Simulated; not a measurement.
# Na2Fe2F6, r2SCAN +U: a self-consistent calculation at fixed positions

Program: an electronic-structure code (development build), plane waves with its own PAW datasets. The cell is a slab in vacuum. It was generated, and needn't be a real material.

## Input

Lengths are in Å, energies in eV and positions fractional. Keys for the starting density, mixing and convergence are left out.

```yaml
crystal:
  lattice:
    - [5.307806, 0.0, 0.0]
    - [-0.796342, 7.885386, 0.0]
    - [0.0, 0.0, 16.741666]
  atoms:
    - { symbol: Na, position: [0.607989, 0.665404, 0.126032] }
    - { symbol: Na, position: [0.584566, 0.146158, 0.127378] }
    - { symbol: Fe, position: [0.032563, 0.971916, 0.032001], spin: -5.0 }
    - { symbol: Fe, position: [0.111386, 0.381547, 0.121448], spin: 5.0 }
    - { symbol: F, position: [0.852405, 0.739079, 0.014389] }
    - { symbol: F, position: [0.197462, 0.167237, 0.065452] }
    - { symbol: F, position: [0.880607, 0.937501, 0.149033] }
    - { symbol: F, position: [0.303529, 0.54725, 0.026661] }
    - { symbol: F, position: [0.306333, 0.866959, 0.088438] }
    - { symbol: F, position: [0.786608, 0.39879, 0.051297] }
kpoints:
  mp_grid: { grid: [4, 3, 1], shift: [0.0, 0.5, 0.0] }
magnetization:
  spin_polarized: true
scf:
  occupations: { method: fermi_dirac }
  lower_state_search: "off"
hamiltonian:
  pseudopotentials: { kind: paw }
  xc: r2scan
  hubbard:
    projectors: all-electron-ortho-atomic
    sites: [{ species: Fe, l: d, u_eff: 4.05 }]
basis:
  ecutwfc: 500
```

## Result

- Free energy: -16805.4373 eV per cell, -1680.5437 eV per atom (its zero depends on the PAW datasets)
- Valence electrons: 92
- Spin: collinear
- Total spin moment of the cell: about 0.0 μB

Electrons near each atom are the smooth valence density's integral over a sphere (radii in Å: Na 1.40, Fe 1.40, F 0.96). The spheres may overlap, only waves up to 11 Å⁻¹ are summed, and the values aren't ionic charges. The spin moments are the program's own, from other spheres that don't overlap.

| Atom | Electrons | Spin moment, μB |
|---|---|---|
| Na 1 | 8.20 | 0.00 |
| Na 2 | 8.20 | 0.00 |
| Fe 3 | 15.47 | -3.41 |
| Fe 4 | 14.81 | 3.44 |
| F 5 | 6.68 | -0.04 |
| F 6 | 6.82 | -0.02 |
| F 7 | 6.70 | -0.05 |
| F 8 | 6.60 | -0.02 |
| F 9 | 6.70 | -0.11 |
| F 10 | 6.64 | 0.04 |

Long-wave Fourier components of the smooth valence density, as its integral over the cell times exp(-iG·r), in electrons:

| h k l | d, Å | Re | Im |
|---|---|---|---|
| 0 0 1 | 16.742 | 76.2 | -42.5 |
| 0 0 2 | 8.371 | 38.9 | -63.1 |
| 0 1 0 | 7.885 | 6.15 | 0.10 |
| 0 1 1 | 7.134 | 1.46 | -0.93 |
| 0 1 -1 | 7.134 | 8.90 | 3.77 |
| 0 1 2 | 5.740 | -2.46 | 1.68 |
| 0 1 -2 | 5.740 | 9.05 | 7.83 |
| 0 0 3 | 5.581 | 2.14 | -55.1 |
| 1 0 0 | 5.281 | 19.2 | -5.19 |
| 1 0 1 | 5.036 | 16.6 | -10.8 |
| 1 0 -1 | 5.036 | 18.7 | -0.98 |
| 1 -1 0 | 4.607 | 17.3 | 4.82 |
| 0 1 3 | 4.555 | -2.77 | 6.15 |
| 0 1 -3 | 4.555 | 7.58 | 11.0 |

This state isn't known to be the ground state. It didn't hold when the run was restarted.
